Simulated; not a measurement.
# Cl4Te4Cd6, a composed functional: a self-consistent calculation at fixed positions

Program: an electronic-structure code (development build), plane waves with its own PAW datasets. The cell is a slab in vacuum. It was generated, and needn't be a real material.

## Input

Lengths are in Å, energies in eV and positions fractional. Keys for the starting density, mixing and convergence are left out.

```yaml
crystal:
  lattice:
    - [12.880243, 0.0, 0.0]
    - [-0.002522, -7.897367, 0.0]
    - [0.0, 0.0, 20.06891692]
  atoms:
    - { symbol: Cl, position: [0.65692, 0.756939, 0.57645946] }
    - { symbol: Cl, position: [0.121501, 0.738253, 0.52356375] }
    - { symbol: Cl, position: [0.915788, 0.42647, 0.44330306] }
    - { symbol: Cl, position: [0.37559, 0.367938, 0.44952095] }
    - { symbol: Te, position: [0.121917, 0.254066, 0.56229444] }
    - { symbol: Te, position: [0.891694, 0.961384, 0.42354054] }
    - { symbol: Te, position: [0.673475, 0.268861, 0.50709382] }
    - { symbol: Te, position: [0.389419, 0.837717, 0.44545019] }
    - { symbol: Cd, position: [0.163037, 0.484512, 0.45090552] }
    - { symbol: Cd, position: [0.870261, 0.699471, 0.53262563] }
    - { symbol: Cd, position: [0.262708, 0.047276, 0.51231489] }
    - { symbol: Cd, position: [0.523582, 0.460707, 0.55675295] }
    - { symbol: Cd, position: [0.983096, 0.121437, 0.49655043] }
    - { symbol: Cd, position: [0.538977, 0.054195, 0.48924309] }
kpoints:
  mp_grid: { grid: [2, 3, 1], shift: [0.5, 0.5, 0.0] }
magnetization:
  spin_polarized: false
scf:
  occupations: { method: cold, width: 0.0102 }
  lower_state_search: "off"
hamiltonian:
  pseudopotentials: { kind: paw }
  xc: { exchange: slater, correlation: none }
efield:
  axis: 3
  dipole_correction: true
  amplitude: 0.041
basis:
  ecutwfc: 420
```

## Result

- Free energy: -78755.7626 eV per cell, -5625.4116 eV per atom (its zero depends on the PAW datasets)
- Energy extrapolated to zero smearing: -78755.7626 eV per cell
- Valence electrons: 212
- k-points at the start of the run: 3
- Spin: not polarised

Electrons near each atom are the smooth valence density's integral over a sphere (radii in Å: Cl 1.28, Te 1.40, Cd 1.40). The spheres may overlap, only waves up to 11 Å⁻¹ are summed, and the values aren't ionic charges.

| Atom | Electrons |
|---|---|
| Cl 1 | 6.01 |
| Cl 2 | 6.07 |
| Cl 3 | 6.04 |
| Cl 4 | 6.02 |
| Te 5 | 14.20 |
| Te 6 | 14.22 |
| Te 7 | 14.12 |
| Te 8 | 14.03 |
| Cd 9 | 18.47 |
| Cd 10 | 18.41 |
| Cd 11 | 18.69 |
| Cd 12 | 18.54 |
| Cd 13 | 19.14 |
| Cd 14 | 18.78 |

Long-wave Fourier components of the smooth valence density, as its integral over the cell times exp(-iG·r), in electrons:

| h k l | d, Å | Re | Im |
|---|---|---|---|
| 0 0 1 | 20.069 | -201 | -1.63 |
| 1 0 0 | 12.880 | 9.32 | -9.61 |
| 1 0 1 | 10.840 | -13.0 | 4.11 |
| 1 0 -1 | 10.840 | -3.93 | 14.9 |
| 0 0 2 | 10.034 | 171 | 2.38 |
| 1 0 2 | 7.916 | 15.0 | -0.08 |
| 1 0 -2 | 7.916 | -2.54 | -17.9 |
| 0 1 0 | 7.897 | 16.2 | -21.1 |
| 0 1 1 | 7.349 | -13.7 | 13.5 |
| 0 1 -1 | 7.349 | -19.3 | 29.0 |
| 1 -1 0 | 6.734 | 12.7 | -0.48 |
| 1 1 0 | 6.732 | -7.83 | 0.90 |
| 0 0 3 | 6.690 | -129 | -1.74 |
| 2 0 0 | 6.440 | 22.4 | -3.48 |

This state isn't known to be the ground state.
